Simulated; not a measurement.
# O4Tm2Rb2, PBE: a self-consistent calculation at fixed positions

Program: an electronic-structure code (development build), plane waves with its own PAW datasets. The cell is strained, with displaced atoms. It was generated, and needn't be a real material.

## Input

Lengths are in Å, energies in eV and positions fractional. Keys for the starting density, mixing and convergence are left out.

```yaml
crystal:
  lattice:
    - [5.207703, 3.03229, 0.119785]
    - [-1.656805, 2.895291, 0.067064]
    - [1.785455, 1.184948, 6.732818]
  atoms:
    - { symbol: O, position: [0.274506, 0.507772, 0.657452] }
    - { symbol: O, position: [0.756937, 0.969762, 0.695491] }
    - { symbol: O, position: [0.242128, 0.029424, 0.32863] }
    - { symbol: O, position: [0.684592, 0.502132, 0.321432] }
    - { symbol: Tm, position: [0.968419, 0.567609, 0.518482] }
    - { symbol: Tm, position: [0.512704, 0.037689, 0.483149] }
    - { symbol: Rb, position: [0.037691, 0.998487, 0.987294] }
    - { symbol: Rb, position: [0.526526, 0.498069, 0.989404] }
kpoints:
  mp_grid: { grid: [3, 5, 3], shift: [0.5, 0.0, 0.5] }
magnetization:
  spin_polarized: false
scf:
  occupations: { method: fermi_dirac }
  lower_state_search: "off"
hamiltonian:
  pseudopotentials: { kind: paw }
  xc: pbe
basis:
  ecutwfc: 420
```

## Result

- Free energy: -34634.5669 eV per cell, -4329.3209 eV per atom (its zero depends on the PAW datasets)
- Energy extrapolated to zero smearing: -34634.1599 eV per cell
- Valence electrons: 88
- k-points at the start of the run: 23
- Spin: not polarised

Electrons near each atom are the smooth valence density's integral over a sphere (radii in Å: O 0.95, Tm 1.40, Rb 1.40). The spheres may overlap, only waves up to 11 Å⁻¹ are summed, and the values aren't ionic charges.

| Atom | Electrons |
|---|---|
| O 1 | 5.62 |
| O 2 | 5.71 |
| O 3 | 5.60 |
| O 4 | 5.71 |
| Tm 5 | 21.08 |
| Tm 6 | 21.29 |
| Rb 7 | 7.51 |
| Rb 8 | 7.55 |

Long-wave Fourier components of the smooth valence density, as the integral over the cell of the density times exp(-iG·r), in electrons:

| h k l | d, Å | Re | Im |
|---|---|---|---|
| 0 0 1 | 6.685 | -37.1 | 1.26 |
| 1 0 0 | 5.707 | -3.11 | 4.62 |
| 1 0 1 | 5.254 | 0.23 | 1.43 |
| 1 0 -1 | 3.781 | 2.42 | -8.85 |
| 1 0 2 | 3.400 | 0.59 | -5.71 |
| 0 0 2 | 3.343 | 30.2 | 1.33 |
| 0 1 0 | 3.334 | 0.82 | 3.27 |
| 0 1 1 | 3.031 | -2.97 | -5.48 |
| 2 0 1 | 2.995 | -20.4 | -6.55 |
| 0 1 -1 | 2.938 | 2.72 | -0.22 |
| 1 -1 0 | 2.885 | -15.5 | -12.6 |
| 1 1 0 | 2.873 | -20.4 | 6.96 |
| 2 0 0 | 2.853 | 20.3 | -1.53 |
| 1 1 1 | 2.849 | 21.0 | -10.1 |

This state isn't known to be the ground state. Spin polarisation was switched off, and a magnetic state may lie much lower.
